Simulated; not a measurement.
# Ga2O6Y2, r2SCAN with spin-orbit coupling: a self-consistent calculation at fixed positions

Program: an electronic-structure code (development build), plane waves with its own PAW datasets. The cell is a known structure type with other elements put in, then strained and with its atoms displaced. It was generated, and needn't be a real material.

## Input

Lengths are in Å, energies in eV and positions fractional. Keys for the starting density, mixing and convergence are left out.

```yaml
crystal:
  lattice:
    - [2.804846, 1.577711, 4.573827]
    - [-2.726139, 1.567265, 4.528844]
    - [0.030307, -3.173805, 4.561641]
  atoms:
    - { symbol: Ga, position: [0.016274, 0.979002, 0.008695] }
    - { symbol: Ga, position: [0.489844, 0.494939, 0.494667] }
    - { symbol: O, position: [0.779796, 0.72882, 0.244415] }
    - { symbol: O, position: [0.246184, 0.7993, 0.737263] }
    - { symbol: O, position: [0.693622, 0.267366, 0.784297] }
    - { symbol: O, position: [0.188261, 0.339538, 0.74727] }
    - { symbol: O, position: [0.767842, 0.187363, 0.28921] }
    - { symbol: O, position: [0.317454, 0.764225, 0.185559] }
    - { symbol: "Y", position: [0.242786, 0.232789, 0.254377] }
    - { symbol: "Y", position: [0.758975, 0.747035, 0.734417] }
kpoints:
  mp_grid: { grid: [4, 4, 4], shift: [0.0, 0.5, 0.5] }
magnetization:
  noncollinear: true
  spin_orbit: true
scf:
  occupations: { method: fermi_dirac }
hamiltonian:
  pseudopotentials: { kind: paw_fr }
  xc: r2scan
basis:
  ecutwfc: 500
```

## Result

- Free energy: -18708.5940 eV per cell, -1870.8594 eV per atom (its zero depends on the PAW datasets)
- Energy extrapolated to zero smearing: -18708.5940 eV per cell
- Valence electrons: 84
- k-points at the start of the run: 32
- Spin: spinor wavefunctions, with every site's spin moment under 0.01 μB

Electrons near each atom are the smooth valence density's integral over a sphere (radii in Å: Ga 1.40, O 0.95, Y 1.40). The spheres may overlap, only waves up to 11 Å⁻¹ are summed, and the values aren't ionic charges.

| Atom | Electrons |
|---|---|
| Ga 1 | 13.39 |
| Ga 2 | 13.06 |
| O 3 | 5.74 |
| O 4 | 5.79 |
| O 5 | 5.70 |
| O 6 | 5.78 |
| O 7 | 5.75 |
| O 8 | 5.77 |
| Y 9 | 8.51 |
| Y 10 | 8.61 |

Long-wave Fourier components of the smooth valence density, as the integral over the cell of the density times exp(-iG·r), in electrons:

| h k l | d, Å | Re | Im |
|---|---|---|---|
| 1 1 1 | 4.554 | -0.60 | -1.65 |
| 1 0 0 | 4.534 | 0.40 | -1.26 |
| 0 0 1 | 4.489 | 0.72 | -0.42 |
| 0 1 0 | 4.482 | 0.59 | 2.08 |
| 1 0 1 | 3.941 | 16.4 | -1.66 |
| 0 1 1 | 3.899 | 16.2 | -1.35 |
| 1 1 0 | 3.890 | 16.2 | 0.36 |
| 2 1 1 | 2.796 | 18.9 | 0.76 |
| 1 1 2 | 2.778 | 18.2 | 2.43 |
| 1 -1 0 | 2.765 | 17.1 | -0.07 |
| 1 2 1 | 2.756 | 19.6 | 5.32 |
| 1 0 -1 | 2.751 | 16.1 | -2.34 |
| 0 1 -1 | 2.742 | 17.7 | 6.32 |
| 2 1 2 | 2.388 | 2.13 | -2.91 |

This state isn't known to be the ground state.
